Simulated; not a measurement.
# Ti2S6Ba2P, r2SCAN: a self-consistent calculation at fixed positions

Program: an electronic-structure code (development build), plane waves with its own PAW datasets. The cell is a crystal's, with a point defect. It was generated, and needn't be a real material.

## Input

Lengths are in Å, energies in eV and positions fractional. Keys for the starting density, mixing and convergence are left out.

```yaml
crystal:
  lattice:
    - [6.88965, 0.037688, -0.176022]
    - [-3.412186, 5.990213, 0.008509]
    - [-0.151062, -0.078783, 6.139519]
  atoms:
    - { symbol: Ti, position: [0.005653, 0.993965, 0.005159] }
    - { symbol: Ti, position: [0.981406, 0.979363, 0.495357] }
    - { symbol: S, position: [0.152774, 0.333274, 0.252842] }
    - { symbol: S, position: [0.833495, 0.178386, 0.759466] }
    - { symbol: S, position: [0.673868, 0.844045, 0.246852] }
    - { symbol: S, position: [0.832399, 0.676172, 0.747758] }
    - { symbol: S, position: [0.157464, 0.832545, 0.247606] }
    - { symbol: S, position: [0.336304, 0.153972, 0.751315] }
    - { symbol: Ba, position: [0.332449, 0.683134, 0.748671] }
    - { symbol: Ba, position: [0.659881, 0.326899, 0.244535] }
    - { symbol: P, position: [0.428206, 0.548422, 0.269191] }
kpoints:
  mp_grid: { grid: [3, 3, 3], shift: [0.0, 0.0, 0.0] }
magnetization:
  spin_polarized: false
scf:
  occupations: { method: tetrahedron }
  lower_state_search: "off"
hamiltonian:
  pseudopotentials: { kind: paw }
  xc: r2scan
total_charge: -2
basis:
  ecutwfc: 500
```

## Result

- Free energy: -23127.0600 eV per cell, -2102.4600 eV per atom (its zero depends on the PAW datasets)
- Valence electrons: 87
- k-points at the start of the run: 14
- Spin: not polarised

Electrons near each atom are the smooth valence density's integral over a sphere (radii in Å: Ti 1.40, S 1.32, Ba 1.40, P 1.39). The spheres may overlap, only waves up to 11 Å⁻¹ are summed, and the values aren't ionic charges.

| Atom | Electrons |
|---|---|
| Ti 1 | 11.05 |
| Ti 2 | 11.04 |
| S 3 | 6.06 |
| S 4 | 5.39 |
| S 5 | 5.88 |
| S 6 | 5.47 |
| S 7 | 5.49 |
| S 8 | 5.40 |
| Ba 9 | 7.36 |
| Ba 10 | 7.45 |
| P 11 | 6.14 |

Long-wave Fourier components of the smooth valence density, as its integral over the cell times exp(-iG·r), in electrons:

| h k l | d, Å | Re | Im |
|---|---|---|---|
| 0 0 1 | 6.132 | 0.05 | -4.42 |
| 0 1 0 | 6.007 | 16.0 | 3.00 |
| 1 0 0 | 5.998 | 15.2 | -0.41 |
| 1 -1 0 | 5.947 | 19.9 | 1.08 |
| 1 0 -1 | 4.414 | -1.08 | -2.58 |
| 0 1 -1 | 4.347 | 2.84 | -4.10 |
| 1 -1 -1 | 4.335 | -0.77 | 2.65 |
| 0 1 1 | 4.237 | -1.44 | 1.42 |
| 1 -1 1 | 4.206 | -0.34 | -4.28 |
| 1 0 1 | 4.172 | 1.69 | 0.85 |
| 1 1 0 | 3.477 | 20.5 | 2.34 |
| 1 -2 0 | 3.447 | 16.3 | -5.01 |
| 2 -1 0 | 3.442 | 16.7 | -0.88 |
| 1 1 -1 | 3.088 | -1.27 | 0.85 |

This state isn't known to be the ground state.
